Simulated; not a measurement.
# Sn2NdNi2Tl3Y, a composed functional: a self-consistent calculation at fixed positions

Program: an electronic-structure code (development build), plane waves with its own PAW datasets. The cell is a stack of two films. It was generated, and needn't be a real material.

## Input

Lengths are in Å, energies in eV and positions fractional. Keys for the starting density, mixing and convergence are left out.

```yaml
crystal:
  lattice:
    - [4.803325, 0.220053, 0.052214]
    - [0.220053, 4.566167, -0.14208]
    - [0.116968, -0.318279, 10.354939]
  atoms:
    - { symbol: Sn, position: [0.91523, 0.4991, 0.055547] }
    - { symbol: Sn, position: [0.401905, 0.012228, 0.296419] }
    - { symbol: Nd, position: [0.91165, 0.498877, 0.419791] }
    - { symbol: Ni, position: [0.408447, 0.511876, 0.184228] }
    - { symbol: Ni, position: [0.909622, 0.006529, 0.17509] }
    - { symbol: Tl, position: [0.049771, 0.58446, 0.863531] }
    - { symbol: Tl, position: [0.558054, 0.596325, 0.623854] }
    - { symbol: Tl, position: [0.068068, 0.0777, 0.623505] }
    - { symbol: "Y", position: [0.566313, 0.082793, 0.870595] }
kpoints:
  mp_grid: { grid: [4, 4, 2], shift: [0.5, 0.5, 0.5] }
magnetization:
  spin_polarized: false
scf:
  occupations: { method: fermi_dirac }
  lower_state_search: "off"
hamiltonian:
  pseudopotentials: { kind: paw }
  xc: { exchange: { rpw86: 0.51, slater: 0.49 }, correlation: lda }
basis:
  ecutwfc: 420
```

## Result

- Free energy: -68996.5149 eV per cell, -7666.2794 eV per atom (its zero depends on the PAW datasets)
- Energy extrapolated to zero smearing: -68996.1171 eV per cell
- Valence electrons: 128
- k-points at the start of the run: 16
- Spin: not polarised

Electrons near each atom are the smooth valence density's integral over a sphere (radii in Å: Sn 1.40, Nd 1.40, Ni 1.38, Tl 1.40, Y 1.40). The spheres may overlap, only waves up to 11 Å⁻¹ are summed, and the values aren't ionic charges.

| Atom | Electrons |
|---|---|
| Sn 1 | 12.84 |
| Sn 2 | 12.35 |
| Nd 3 | 11.60 |
| Ni 4 | 17.47 |
| Ni 5 | 17.47 |
| Tl 6 | 11.81 |
| Tl 7 | 11.47 |
| Tl 8 | 11.39 |
| Y 9 | 8.80 |

Long-wave Fourier components of the smooth valence density, as its integral over the cell times exp(-iG·r), in electrons:

| h k l | d, Å | Re | Im |
|---|---|---|---|
| 0 0 1 | 10.337 | 9.82 | -21.5 |
| 0 0 2 | 5.169 | -17.4 | -19.6 |
| 1 0 0 | 4.786 | 11.1 | 3.91 |
| 0 1 0 | 4.545 | -10.8 | 1.66 |
| 1 0 1 | 4.388 | 4.71 | 6.71 |
| 1 0 -1 | 4.300 | 7.70 | 0.07 |
| 0 1 -1 | 4.261 | -3.31 | 3.15 |
| 0 1 1 | 4.066 | -7.14 | -2.31 |
| 1 0 2 | 3.559 | 19.0 | 9.01 |
| 0 1 -2 | 3.526 | -17.5 | -1.61 |
| 1 0 -2 | 3.466 | 13.5 | 13.6 |
| 1 1 0 | 3.464 | 3.67 | -1.31 |
| 0 0 3 | 3.446 | -17.4 | 17.0 |
| 1 1 -1 | 3.313 | -6.78 | 32.0 |

This state isn't known to be the ground state.
